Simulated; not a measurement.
# O6B2La2Ni2Bi4, a composed functional: a self-consistent calculation at fixed positions

Program: an electronic-structure code (development build), plane waves with its own PAW datasets. The cell is a stack of two films. It was generated, and needn't be a real material.

## Input

Lengths are in Å, energies in eV and positions fractional. Keys for the starting density, mixing and convergence are left out.

```yaml
crystal:
  lattice:
    - [4.195646, -0.002425, 0.010887]
    - [0.003123, -5.39599, -0.078941]
    - [0.035203, 0.198172, 13.287358]
  atoms:
    - { symbol: O, position: [0.988734, 0.514033, 0.029563] }
    - { symbol: O, position: [0.248051, 0.001853, 0.138085] }
    - { symbol: B, position: [0.250699, 0.49228, 0.418066] }
    - { symbol: B, position: [0.472503, 0.014966, 0.194524] }
    - { symbol: La, position: [0.108947, 0.511463, 0.204095] }
    - { symbol: La, position: [0.66211, 0.006588, 0.39144] }
    - { symbol: O, position: [0.156203, 0.243836, 0.381741] }
    - { symbol: O, position: [0.608581, 0.792046, 0.230776] }
    - { symbol: O, position: [0.630499, 0.256699, 0.22938] }
    - { symbol: O, position: [0.163961, 0.729289, 0.375656] }
    - { symbol: Ni, position: [0.785494, 0.806132, 0.706665], spin: 2.0 }
    - { symbol: Ni, position: [0.253286, 0.511507, 0.742398], spin: 2.0 }
    - { symbol: Bi, position: [0.779292, 0.547166, 0.894145] }
    - { symbol: Bi, position: [0.31409, 0.782196, 0.570559] }
    - { symbol: Bi, position: [0.736918, 0.280675, 0.64027] }
    - { symbol: Bi, position: [0.252169, 0.040769, 0.816149] }
kpoints:
  mp_grid: { grid: [4, 4, 2], shift: [0.0, 0.0, 0.0] }
magnetization:
  spin_polarized: true
scf:
  occupations: { method: fermi_dirac }
hamiltonian:
  pseudopotentials: { kind: paw }
  xc:
    exchange: { pbe: { weight: 1.0, kappa: 1.196, mu: 0.1791 } }
    correlation: pbe
basis:
  ecutwfc: 420
```

## Result

- Free energy: -77118.2320 eV per cell, -4819.8895 eV per atom (its zero depends on the PAW datasets)
- Energy extrapolated to zero smearing: -77118.1752 eV per cell
- Valence electrons: 160
- k-points at the start of the run: 20
- Spin: collinear, with every site's spin moment under 0.01 μB

Electrons near each atom are the smooth valence density's integral over a sphere (radii in Å: O 0.95, B 1.15, La 1.40, Ni 1.38, Bi 1.40). The spheres may overlap, only waves up to 11 Å⁻¹ are summed, and the values aren't ionic charges.

| Atom | Electrons |
|---|---|
| O 1 | 5.59 |
| O 2 | 5.96 |
| B 3 | 3.69 |
| B 4 | 5.57 |
| La 5 | 8.12 |
| La 6 | 8.24 |
| O 7 | 5.76 |
| O 8 | 5.83 |
| O 9 | 5.75 |
| O 10 | 5.78 |
| Ni 11 | 17.60 |
| Ni 12 | 17.59 |
| Bi 13 | 12.82 |
| Bi 14 | 12.94 |
| Bi 15 | 12.84 |
| Bi 16 | 12.79 |

Long-wave Fourier components of the smooth valence density, as its integral over the cell times exp(-iG·r), in electrons:

| h k l | d, Å | Re | Im |
|---|---|---|---|
| 0 0 1 | 13.283 | -14.6 | 28.0 |
| 0 0 2 | 6.641 | -43.4 | -6.25 |
| 0 1 0 | 5.394 | -9.55 | 17.1 |
| 0 1 -1 | 5.050 | -0.77 | 5.89 |
| 0 1 1 | 4.947 | -23.0 | -15.4 |
| 0 0 3 | 4.428 | 5.07 | -10.5 |
| 0 1 -2 | 4.249 | -4.35 | -2.22 |
| 1 0 0 | 4.196 | 2.85 | -7.23 |
| 0 1 2 | 4.128 | 5.55 | -3.40 |
| 1 0 1 | 4.007 | 3.92 | 6.46 |
| 1 0 -1 | 3.995 | 12.3 | -0.48 |
| 1 0 2 | 3.556 | 11.6 | 5.32 |
| 1 0 -2 | 3.539 | -1.85 | -3.92 |
| 0 1 -3 | 3.473 | -11.6 | 4.95 |

This state isn't known to be the ground state.
